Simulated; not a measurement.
# Cs2Co2Rb6, a composed functional: a self-consistent calculation at fixed positions

Program: an electronic-structure code (development build), plane waves with its own PAW datasets. The cell is a known structure type with other elements put in, at an estimated volume. It was generated, and needn't be a real material.

## Input

Lengths are in Å, energies in eV and positions fractional. Keys for the starting density, mixing and convergence are left out.

```yaml
crystal:
  lattice:
    - [8.119866, 0.0, 0.0]
    - [-4.059933, 7.032012, 0.0]
    - [0.0, 0.0, 6.800285]
  atoms:
    - { symbol: Cs, position: [0.3333, 0.6667, 0.75] }
    - { symbol: Cs, position: [0.6666, 0.3333, 0.25] }
    - { symbol: Co, position: [0.0, 0.0, 0.0] }
    - { symbol: Co, position: [0.0, 0.0, 0.5] }
    - { symbol: Rb, position: [0.1545, 0.8455, 0.25] }
    - { symbol: Rb, position: [0.309, 0.1545, 0.75] }
    - { symbol: Rb, position: [0.1545, 0.309, 0.25] }
    - { symbol: Rb, position: [0.8455, 0.1545, 0.75] }
    - { symbol: Rb, position: [0.691, 0.8455, 0.25] }
    - { symbol: Rb, position: [0.8455, 0.691, 0.75] }
kpoints:
  mp_grid: { grid: [3, 3, 3], shift: [0.0, 0.0, 0.5] }
magnetization:
  spin_polarized: false
scf:
  occupations: { method: fermi_dirac, width: 0.0177 }
  lower_state_search: "off"
hamiltonian:
  pseudopotentials: { kind: paw }
  xc: { exchange: pbe, correlation: pbe }
basis:
  ecutwfc: 420
```

## Result

- Free energy: -41186.2565 eV per cell, -4118.6257 eV per atom (its zero depends on the PAW datasets)
- Energy extrapolated to zero smearing: -41186.2454 eV per cell
- Valence electrons: 106
- k-points at the start of the run: 8
- Spin: not polarised

Electrons near each atom are the smooth valence density's integral over a sphere (radii in Å: Cs 1.40, Co 1.39, Rb 1.40). The spheres may overlap, only waves up to 11 Å⁻¹ are summed, and the values aren't ionic charges.

| Atom | Electrons |
|---|---|
| Cs 1 | 6.67 |
| Cs 2 | 6.67 |
| Co 3 | 16.52 |
| Co 4 | 16.52 |
| Rb 5 | 7.57 |
| Rb 6 | 7.57 |
| Rb 7 | 7.57 |
| Rb 8 | 7.57 |
| Rb 9 | 7.57 |
| Rb 10 | 7.57 |

Long-wave Fourier components of the smooth valence density, as its integral over the cell times exp(-iG·r), in electrons:

| h k l | d, Å | Re | Im |
|---|---|---|---|
| 0 1 0 | 7.032 | 36.9 | 0.00 |
| 1 0 0 | 7.032 | 36.9 | 0.00 |
| 1 -1 0 | 7.032 | 36.9 | 0.00 |
| 0 1 1 | 4.888 | -0.41 | 0.00 |
| 0 1 -1 | 4.888 | 0.41 | 0.00 |
| 1 0 1 | 4.888 | 0.41 | 0.00 |
| 1 0 -1 | 4.888 | -0.41 | 0.00 |
| 1 -1 1 | 4.888 | -0.41 | 0.00 |
| 1 -1 -1 | 4.888 | 0.41 | 0.00 |
| 1 1 0 | 4.060 | 27.7 | 0.00 |
| 1 -2 0 | 4.060 | 27.7 | 0.00 |
| 2 -1 0 | 4.060 | 27.7 | 0.01 |
| 0 2 0 | 3.516 | 8.82 | 0.00 |
| 2 0 0 | 3.516 | 8.82 | 0.00 |

This state isn't known to be the ground state.
